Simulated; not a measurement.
# NbSe2Na, PBE with spin-orbit coupling: a self-consistent calculation at fixed positions

Program: an electronic-structure code (development build), plane waves with its own PAW datasets. The cell is a known structure type with other elements put in, then strained and with its atoms displaced. It was generated, and needn't be a real material.

## Input

Lengths are in Å, energies in eV and positions fractional. Keys for the starting density, mixing and convergence are left out.

```yaml
crystal:
  lattice:
    - [1.906254, 3.143801, 0.028953]
    - [-1.744214, 3.050247, 0.045192]
    - [-0.088019, -1.975038, 7.504987]
  atoms:
    - { symbol: Nb, position: [0.000757, 0.983181, 0.996542], spin: 1, spin_axis: [-0.01134, -0.25448, 0.96701] }
    - { symbol: Se, position: [0.615986, 0.598804, 0.824619] }
    - { symbol: Na, position: [0.827562, 0.844895, 0.488617] }
    - { symbol: Se, position: [0.406055, 0.394275, 0.198337] }
kpoints:
  mp_grid: { grid: [6, 6, 3], shift: [0.0, 0.5, 0.0] }
magnetization:
  noncollinear: true
  spin_orbit: true
scf:
  occupations: { method: cold, width: 0.0872 }
hamiltonian:
  pseudopotentials: { kind: paw_fr }
  xc: pbe
basis:
  ecutwfc: 420
```

## Result

- Free energy: -16980.7628 eV per cell, -4245.1907 eV per atom (its zero depends on the PAW datasets)
- Energy extrapolated to zero smearing: -16980.7616 eV per cell
- Valence electrons: 54
- k-points at the start of the run: 108
- Spin: spinor wavefunctions
- Total spin moment of the cell: about (0.0, 0.0, 0.0) μB

Electrons near each atom are the smooth valence density's integral over a sphere (radii in Å: Nb 1.40, Se 1.40, Na 1.40). The spheres may overlap, only waves up to 11 Å⁻¹ are summed, and the values aren't ionic charges. The spin moments are the program's own, under a smooth weight round each atom that overlaps its neighbours', so an atom can show some of a neighbour's spin and they needn't add up to the total.

| Atom | Electrons | Spin moment (x, y, z), μB |
|---|---|---|
| Nb 1 | 11.64 | 0.00, 0.00, 0.01 |
| Se 2 | 15.44 | 0.00, 0.00, 0.00 |
| Na 3 | 8.23 | 0.00, 0.00, 0.00 |
| Se 4 | 15.28 | 0.00, 0.00, 0.00 |

Long-wave Fourier components of the smooth valence density, as its integral over the cell times exp(-iG·r), in electrons:

| h k l | d, Å | Re | Im |
|---|---|---|---|
| 0 0 1 | 7.528 | 14.7 | -1.19 |
| 0 0 2 | 3.764 | -1.86 | 3.91 |
| 1 0 0 | 3.185 | -7.47 | 7.25 |
| 1 0 -1 | 3.089 | 9.32 | -5.88 |
| 1 1 -1 | 3.055 | -7.78 | -6.02 |
| 0 1 0 | 3.053 | -7.04 | 5.91 |
| 1 1 0 | 3.002 | 9.51 | 6.32 |
| 0 1 -1 | 2.950 | 7.84 | -4.14 |
| 1 0 1 | 2.799 | -14.2 | -3.24 |
| 0 1 1 | 2.722 | -14.7 | -3.86 |
| 1 1 -2 | 2.686 | -13.7 | 4.62 |
| 1 0 -2 | 2.615 | 28.9 | 6.26 |
| 1 1 1 | 2.581 | 28.1 | -6.92 |
| 0 1 -2 | 2.517 | 28.1 | 8.02 |

This state isn't known to be the ground state.
